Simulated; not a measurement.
# MgLiGaAu, BLYP: a self-consistent calculation at fixed positions

Program: an electronic-structure code (development build), plane waves with its own PAW datasets. The cell is a known structure type with other elements put in, at an estimated volume, with no exact symmetry. It was generated, and needn't be a real material.

## Input

Lengths are in Å, energies in eV and positions fractional. Keys for the starting density, mixing and convergence are left out.

```yaml
crystal:
  lattice:
    - [0.04075517, 3.07914592, 3.0357826]
    - [3.06115177, 0.0522721, 3.02426567]
    - [3.13578212, 3.14226033, -0.02235924]
  atoms:
    - { symbol: Mg, position: [0.543546, 0.46905, 0.520428] }
    - { symbol: Li, position: [0.810942, 0.800055, 0.691524] }
    - { symbol: Ga, position: [0.083527, 0.970151, 0.940301] }
    - { symbol: Au, position: [0.241639, 0.257463, 0.22993] }
kpoints:
  mp_grid: { grid: [5, 5, 5], shift: [0.0, 0.5, 0.5] }
magnetization:
  spin_polarized: false
scf:
  occupations: { method: fermi_dirac }
  lower_state_search: "off"
hamiltonian:
  pseudopotentials: { kind: paw }
  xc: blyp
basis:
  ecutwfc: 420
```

## Result

- Free energy: -19101.5671 eV per cell, -4775.3918 eV per atom (its zero depends on the PAW datasets)
- Energy extrapolated to zero smearing: -19101.5500 eV per cell
- Valence electrons: 45
- k-points at the start of the run: 63
- Spin: not polarised

Electrons near each atom are the smooth valence density's integral over a sphere (radii in Å: Mg 1.40, Li 1.40, Ga 1.40, Au 1.40). The spheres may overlap, only waves up to 11 Å⁻¹ are summed, and the values aren't ionic charges.

| Atom | Electrons |
|---|---|
| Mg 1 | 9.33 |
| Li 2 | 3.06 |
| Ga 3 | 12.31 |
| Au 4 | 18.19 |

Long-wave Fourier components of the smooth valence density, as its integral over the cell times exp(-iG·r), in electrons:

| h k l | d, Å | Re | Im |
|---|---|---|---|
| 0 0 1 | 3.603 | 2.63 | -6.80 |
| 1 1 1 | 3.568 | -0.01 | 13.3 |
| 1 0 0 | 3.507 | 2.71 | -14.2 |
| 0 1 0 | 3.489 | 2.26 | -10.9 |
| 1 0 1 | 3.083 | 2.08 | -6.33 |
| 0 1 1 | 3.076 | 1.16 | 4.39 |
| 1 1 0 | 3.041 | 2.53 | -2.46 |
| 1 1 2 | 2.220 | 22.1 | 3.12 |
| 1 0 -1 | 2.175 | 19.6 | -8.26 |
| 0 1 -1 | 2.168 | 21.9 | -1.80 |
| 2 1 1 | 2.162 | 20.7 | -5.77 |
| 1 2 1 | 2.151 | 22.1 | 1.29 |
| 1 -1 0 | 2.138 | 20.1 | -6.78 |
| 1 0 2 | 1.879 | 0.25 | 8.85 |

This state isn't known to be the ground state.
